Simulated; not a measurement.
# H9Rb3Mg3, PBE: a self-consistent calculation at fixed positions

Program: an electronic-structure code (development build), plane waves with its own PAW datasets. The cell is a known structure type with other elements put in, then strained and with its atoms displaced. It was generated, and needn't be a real material.

## Input

Lengths are in Å, energies in eV and positions fractional. Keys for the starting density, mixing and convergence are left out.

```yaml
crystal:
  lattice:
    - [3.101563, 5.36948, -0.00248]
    - [-3.100683, 5.368972, -0.000836]
    - [-3.102938, 1.787202, 7.395092]
  atoms:
    - { symbol: H, position: [0.701311, 0.001423, 0.676179] }
    - { symbol: H, position: [0.271512, 0.022784, 0.687019] }
    - { symbol: H, position: [0.708513, 0.589862, 0.680038] }
    - { symbol: H, position: [0.699655, 0.983536, 0.315506] }
    - { symbol: H, position: [0.31593, 0.971154, 0.314083] }
    - { symbol: H, position: [0.287861, 0.415805, 0.31192] }
    - { symbol: H, position: [0.488794, 0.51267, 0.988595] }
    - { symbol: H, position: [0.002072, 0.48823, 0.00899] }
    - { symbol: H, position: [0.499057, 0.015498, 0.997005] }
    - { symbol: Rb, position: [0.975651, 0.011005, 0.996439] }
    - { symbol: Rb, position: [0.199448, 0.574886, 0.640662] }
    - { symbol: Rb, position: [0.791489, 0.417844, 0.36906] }
    - { symbol: Mg, position: [0.499975, 0.020478, 0.487356] }
    - { symbol: Mg, position: [0.374188, 0.235502, 0.124508] }
    - { symbol: Mg, position: [0.632447, 0.747904, 0.869801] }
kpoints:
  mp_grid: { grid: [4, 4, 3], shift: [0.5, 0.0, 0.5] }
magnetization:
  spin_polarized: false
scf:
  occupations: { method: fermi_dirac }
  lower_state_search: "off"
hamiltonian:
  pseudopotentials: { kind: paw }
  xc: pbe
basis:
  ecutwfc: 420
```

## Result

- Free energy: -15719.4617 eV per cell, -1047.9641 eV per atom (its zero depends on the PAW datasets)
- Energy extrapolated to zero smearing: -15719.4617 eV per cell
- Valence electrons: 66
- k-points at the start of the run: 24
- Spin: not polarised

Electrons near each atom are the smooth valence density's integral over a sphere (radii in Å: H 0.66, Rb 1.40, Mg 1.40). The spheres may overlap, only waves up to 11 Å⁻¹ are summed, and the values aren't ionic charges.

| Atom | Electrons |
|---|---|
| H 1 | 0.67 |
| H 2 | 0.63 |
| H 3 | 0.64 |
| H 4 | 0.67 |
| H 5 | 0.65 |
| H 6 | 0.64 |
| H 7 | 0.64 |
| H 8 | 0.65 |
| H 9 | 0.66 |
| Rb 10 | 7.46 |
| Rb 11 | 7.46 |
| Rb 12 | 7.45 |
| Mg 13 | 9.09 |
| Mg 14 | 9.02 |
| Mg 15 | 8.93 |

Long-wave Fourier components of the smooth valence density, as its integral over the cell times exp(-iG·r), in electrons:

| h k l | d, Å | Re | Im |
|---|---|---|---|
| 0 0 1 | 7.395 | 1.74 | -0.02 |
| 0 1 1 | 5.220 | -13.2 | -0.92 |
| 1 0 0 | 5.219 | -12.7 | 1.24 |
| 1 1 0 | 5.219 | -14.8 | 1.32 |
| 1 0 -1 | 4.836 | 5.20 | -0.85 |
| 0 1 0 | 4.833 | 5.43 | -1.68 |
| 1 1 1 | 4.832 | 4.35 | 0.21 |
| 1 1 -1 | 3.859 | 2.22 | -1.09 |
| 0 1 2 | 3.858 | 2.19 | -1.67 |
| 1 0 1 | 3.857 | 1.47 | 1.54 |
| 0 0 2 | 3.697 | 9.79 | 1.46 |
| 1 0 -2 | 3.422 | 16.2 | 2.35 |
| 0 1 -1 | 3.420 | 16.5 | 1.80 |
| 1 1 2 | 3.419 | 15.7 | 1.28 |

This state isn't known to be the ground state.
